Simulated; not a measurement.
# Pb4Mg4Ba2, PBE: a self-consistent calculation at fixed positions

Program: an electronic-structure code (development build), plane waves with its own PAW datasets. The cell is strained, with displaced atoms. It was generated, and needn't be a real material.

## Input

Lengths are in Å, energies in eV and positions fractional. Keys for the starting density, mixing and convergence are left out.

```yaml
crystal:
  lattice:
    - [5.003792, 0.005178, -0.005128]
    - [0.005178, 4.984177, -0.005159]
    - [-0.01242, -0.012496, 12.07274]
  atoms:
    - { symbol: Pb, position: [0.977634, 0.52858, 0.873205] }
    - { symbol: Pb, position: [0.534977, 0.003318, 0.135607] }
    - { symbol: Mg, position: [0.021091, 0.993732, 0.00342] }
    - { symbol: Mg, position: [0.481689, 0.486059, 0.003826] }
    - { symbol: Mg, position: [0.005061, 0.500728, 0.624836] }
    - { symbol: Mg, position: [0.489428, 0.000429, 0.380867] }
    - { symbol: Ba, position: [0.977884, 0.481726, 0.240428] }
    - { symbol: Ba, position: [0.512922, 0.966044, 0.734302] }
    - { symbol: Pb, position: [0.018556, 0.993022, 0.494369] }
    - { symbol: Pb, position: [0.506922, 0.507012, 0.503515] }
kpoints:
  mp_grid: { grid: [4, 4, 2], shift: [0.5, 0.0, 0.5] }
magnetization:
  spin_polarized: false
scf:
  occupations: { method: fermi_dirac }
  lower_state_search: "off"
hamiltonian:
  pseudopotentials: { kind: paw }
  xc: pbe
basis:
  ecutwfc: 420
```

## Result

- Free energy: -67223.3492 eV per cell, -6722.3349 eV per atom (its zero depends on the PAW datasets)
- Energy extrapolated to zero smearing: -67223.3001 eV per cell
- Valence electrons: 116
- k-points at the start of the run: 16
- Spin: not polarised

Electrons near each atom are the smooth valence density's integral over a sphere (radii in Å: Pb 1.40, Mg 1.40, Ba 1.40). The spheres may overlap, only waves up to 11 Å⁻¹ are summed, and the values aren't ionic charges.

| Atom | Electrons |
|---|---|
| Pb 1 | 12.17 |
| Pb 2 | 12.19 |
| Mg 3 | 8.90 |
| Mg 4 | 8.89 |
| Mg 5 | 8.97 |
| Mg 6 | 9.00 |
| Ba 7 | 7.36 |
| Ba 8 | 7.36 |
| Pb 9 | 12.15 |
| Pb 10 | 12.15 |

Long-wave Fourier components of the smooth valence density, as its integral over the cell times exp(-iG·r), in electrons:

| h k l | d, Å | Re | Im |
|---|---|---|---|
| 0 0 1 | 12.073 | -3.50 | -0.90 |
| 0 0 2 | 6.036 | 25.7 | -2.74 |
| 1 0 0 | 5.004 | 0.04 | 1.62 |
| 0 1 0 | 4.984 | 0.10 | 2.92 |
| 1 0 -1 | 4.626 | 0.99 | -12.5 |
| 1 0 1 | 4.619 | 2.46 | 16.2 |
| 0 1 -1 | 4.610 | 2.09 | 15.5 |
| 0 1 1 | 4.604 | -4.95 | -16.1 |
| 0 0 3 | 4.024 | -7.34 | -0.63 |
| 1 0 -2 | 3.856 | -0.82 | -8.34 |
| 1 0 2 | 3.848 | 1.49 | 0.25 |
| 0 1 -2 | 3.847 | 1.37 | 2.18 |
| 0 1 2 | 3.840 | -2.03 | -2.23 |
| 1 1 0 | 3.535 | -8.50 | -0.04 |

This state isn't known to be the ground state.
